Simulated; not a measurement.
# Cu2Sn2Sr2, a composed functional: a self-consistent calculation at fixed positions

Program: an electronic-structure code (development build), plane waves with its own PAW datasets. The cell is a known structure type with other elements put in, at an estimated volume. It was generated, and needn't be a real material.

## Input

Lengths are in Å, energies in eV and positions fractional. Keys for the starting density, mixing and convergence are left out.

```yaml
crystal:
  lattice:
    - [4.681163, 0.0, 0.0]
    - [0.0, 4.681163, 0.0]
    - [0.0, 0.0, 7.780001]
  atoms:
    - { symbol: Cu, position: [0.0, 0.0, 0.0] }
    - { symbol: Cu, position: [0.5, 0.5, 0.0] }
    - { symbol: Sn, position: [0.0, 0.5, 0.667] }
    - { symbol: Sn, position: [0.5, 0.0, 0.333] }
    - { symbol: Sr, position: [0.0, 0.5, 0.206] }
    - { symbol: Sr, position: [0.5, 0.0, 0.794] }
kpoints:
  mp_grid: { grid: [4, 4, 3], shift: [0.0, 0.0, 0.5] }
magnetization:
  spin_polarized: false
scf:
  occupations: { method: fermi_dirac, width: 0.0115 }
  lower_state_search: "off"
hamiltonian:
  pseudopotentials: { kind: paw }
  xc: { exchange: { slater: 0.63, b88: 0.37 }, correlation: pbe }
basis:
  ecutwfc: 420
```

## Result

- Free energy: -31854.7969 eV per cell, -5309.1328 eV per atom (its zero depends on the PAW datasets)
- Energy extrapolated to zero smearing: -31854.7935 eV per cell
- Valence electrons: 86
- k-points at the start of the run: 12
- Spin: not polarised

Electrons near each atom are the smooth valence density's integral over a sphere (radii in Å: Cu 1.40, Sn 1.40, Sr 1.40). The spheres may overlap, only waves up to 11 Å⁻¹ are summed, and the values aren't ionic charges.

| Atom | Electrons |
|---|---|
| Cu 1 | 18.27 |
| Cu 2 | 18.27 |
| Sn 3 | 12.03 |
| Sn 4 | 12.03 |
| Sr 5 | 8.10 |
| Sr 6 | 8.10 |

Long-wave Fourier components of the smooth valence density, as its integral over the cell times exp(-iG·r), in electrons:

| h k l | d, Å | Re | Im |
|---|---|---|---|
| 0 0 1 | 7.780 | 28.4 | 0.00 |
| 0 1 1 | 4.011 | 0.00 | -5.56 |
| 0 1 -1 | 4.011 | 0.00 | 5.56 |
| 1 0 1 | 4.011 | 0.00 | 5.56 |
| 1 0 -1 | 4.011 | 0.00 | -5.56 |
| 0 0 2 | 3.890 | 12.1 | 0.00 |
| 1 1 0 | 3.310 | 2.66 | 0.00 |
| 1 -1 0 | 3.310 | 2.66 | 0.00 |
| 1 1 1 | 3.046 | 34.8 | 0.00 |
| 1 1 -1 | 3.046 | 34.8 | 0.00 |
| 1 -1 1 | 3.046 | 34.8 | 0.00 |
| 1 -1 -1 | 3.046 | 34.8 | 0.00 |
| 0 1 2 | 2.992 | 0.00 | 18.8 |
| 0 1 -2 | 2.992 | 0.00 | -18.8 |

This state isn't known to be the ground state.
